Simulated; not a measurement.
# Sc2Al2O2C2, PBE: a self-consistent calculation at fixed positions

Program: an electronic-structure code (development build), plane waves with its own PAW datasets. The cell is strained, with displaced atoms. It was generated, and needn't be a real material.

## Input

Lengths are in Å, energies in eV and positions fractional. Keys for the starting density, mixing and convergence are left out.

```yaml
crystal:
  lattice:
    - [1.691586, 2.912842, -0.042548]
    - [-1.67631, 2.904022, -0.011567]
    - [-0.100497, -2.035169, 10.017166]
  atoms:
    - { symbol: Sc, position: [0.033447, 0.989134, 0.015184] }
    - { symbol: Sc, position: [0.488053, 0.497927, 0.519319] }
    - { symbol: Al, position: [0.693144, 0.778324, 0.2142] }
    - { symbol: Al, position: [0.289632, 0.246609, 0.78402] }
    - { symbol: O, position: [0.20738, 0.135415, 0.598234] }
    - { symbol: O, position: [0.861711, 0.776589, 0.40715] }
    - { symbol: C, position: [0.642468, 0.625523, 0.868974] }
    - { symbol: C, position: [0.476455, 0.330997, 0.139541] }
kpoints:
  mp_grid: { grid: [6, 6, 2], shift: [0.5, 0.0, 0.5] }
magnetization:
  spin_polarized: false
scf:
  occupations: { method: fermi_dirac }
  lower_state_search: "off"
hamiltonian:
  pseudopotentials: { kind: paw }
  xc: pbe
basis:
  ecutwfc: 420
```

## Result

- Free energy: -6990.4192 eV per cell, -873.8024 eV per atom (its zero depends on the PAW datasets)
- Energy extrapolated to zero smearing: -6990.4170 eV per cell
- Valence electrons: 48
- k-points at the start of the run: 36
- Spin: not polarised

Electrons near each atom are the smooth valence density's integral over a sphere (radii in Å: Sc 1.40, Al 1.40, O 0.95, C 1.06). The spheres may overlap, only waves up to 11 Å⁻¹ are summed, and the values aren't ionic charges.

| Atom | Electrons |
|---|---|
| Sc 1 | 9.92 |
| Sc 2 | 9.98 |
| Al 3 | 2.94 |
| Al 4 | 2.77 |
| O 5 | 5.82 |
| O 6 | 5.72 |
| C 7 | 3.79 |
| C 8 | 3.98 |

Long-wave Fourier components of the smooth valence density, as its integral over the cell times exp(-iG·r), in electrons:

| h k l | d, Å | Re | Im |
|---|---|---|---|
| 0 0 1 | 9.996 | -3.31 | 0.28 |
| 0 0 2 | 4.998 | 17.0 | -3.74 |
| 0 0 3 | 3.332 | -3.22 | 0.65 |
| 1 1 -1 | 2.900 | -2.65 | -0.78 |
| 1 0 0 | 2.900 | -0.21 | -1.12 |
| 0 1 0 | 2.896 | 0.92 | 0.90 |
| 1 0 -1 | 2.881 | 2.62 | 2.32 |
| 0 1 -1 | 2.851 | 5.00 | -0.22 |
| 1 1 0 | 2.845 | 6.65 | -0.74 |
| 1 1 -2 | 2.729 | 12.0 | 3.41 |
| 0 1 1 | 2.717 | 8.94 | -0.97 |
| 1 0 1 | 2.698 | 8.80 | -0.56 |
| 1 0 -2 | 2.653 | 10.8 | -4.33 |
| 0 1 -2 | 2.610 | 11.2 | 3.26 |

This state isn't known to be the ground state.
